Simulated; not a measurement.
# CuO6TeBa2, r2SCAN: a self-consistent calculation at fixed positions

Program: an electronic-structure code (development build), plane waves with its own PAW datasets. The cell is strained, with displaced atoms. It was generated, and needn't be a real material.

## Input

Lengths are in Å, energies in eV and positions fractional. Keys for the starting density, mixing and convergence are left out.

```yaml
crystal:
  lattice:
    - [0.002267, 5.673223, -0.001343]
    - [5.594123, 0.002267, 0.002103]
    - [2.796569, 2.838783, -4.304697]
  atoms:
    - { symbol: Cu, position: [0.031342, 0.004302, 0.010016] }
    - { symbol: O, position: [0.258687, 0.246947, 0.988064] }
    - { symbol: O, position: [0.257909, 0.726176, 0.015911] }
    - { symbol: O, position: [0.73377, 0.719262, 0.009318] }
    - { symbol: O, position: [0.766354, 0.225127, 0.958555] }
    - { symbol: Te, position: [0.511319, 0.47232, 0.039916] }
    - { symbol: O, position: [0.310935, 0.335493, 0.399073] }
    - { symbol: O, position: [0.724129, 0.723244, 0.565125] }
    - { symbol: Ba, position: [0.762523, 0.232181, 0.477068] }
    - { symbol: Ba, position: [0.280738, 0.744955, 0.482187] }
kpoints:
  mp_grid: { grid: [4, 4, 4], shift: [0.0, 0.5, 0.5] }
magnetization:
  spin_polarized: false
scf:
  occupations: { method: fermi_dirac }
  lower_state_search: "off"
hamiltonian:
  pseudopotentials: { kind: paw }
  xc: r2scan
basis:
  ecutwfc: 500
```

## Result

- Free energy: -28966.3778 eV per cell, -2896.6378 eV per atom (its zero depends on the PAW datasets)
- Energy extrapolated to zero smearing: -28966.3309 eV per cell
- Valence electrons: 91
- k-points at the start of the run: 32
- Spin: not polarised

Electrons near each atom are the smooth valence density's integral over a sphere (radii in Å: Cu 1.40, O 0.95, Te 1.40, Ba 1.40). The spheres may overlap, only waves up to 11 Å⁻¹ are summed, and the values aren't ionic charges.

| Atom | Electrons |
|---|---|
| Cu 1 | 18.90 |
| O 2 | 5.73 |
| O 3 | 5.73 |
| O 4 | 5.89 |
| O 5 | 5.69 |
| Te 6 | 16.27 |
| O 7 | 6.17 |
| O 8 | 5.68 |
| Ba 9 | 7.40 |
| Ba 10 | 7.40 |

Long-wave Fourier components of the smooth valence density, as its integral over the cell times exp(-iG·r), in electrons:

| h k l | d, Å | Re | Im |
|---|---|---|---|
| 1 0 1 | 4.738 | 1.01 | -0.61 |
| 1 0 0 | 4.736 | 0.06 | -1.98 |
| 0 1 0 | 4.693 | 0.59 | -1.76 |
| 0 1 1 | 4.689 | 3.77 | -0.17 |
| 0 0 1 | 4.305 | 28.2 | -5.42 |
| 1 1 1 | 3.985 | 26.0 | -8.55 |
| 1 -1 0 | 3.982 | 26.9 | -0.98 |
| 1 1 0 | 2.925 | 22.4 | -1.05 |
| 1 -1 1 | 2.924 | 21.1 | -8.81 |
| 1 1 2 | 2.924 | 19.1 | -5.92 |
| 1 -1 -1 | 2.922 | 21.7 | -1.43 |
| 2 0 1 | 2.837 | 18.1 | -11.3 |
| 0 2 1 | 2.797 | 20.2 | -6.54 |
| 1 0 2 | 2.562 | 9.05 | 0.49 |

This state isn't known to be the ground state.
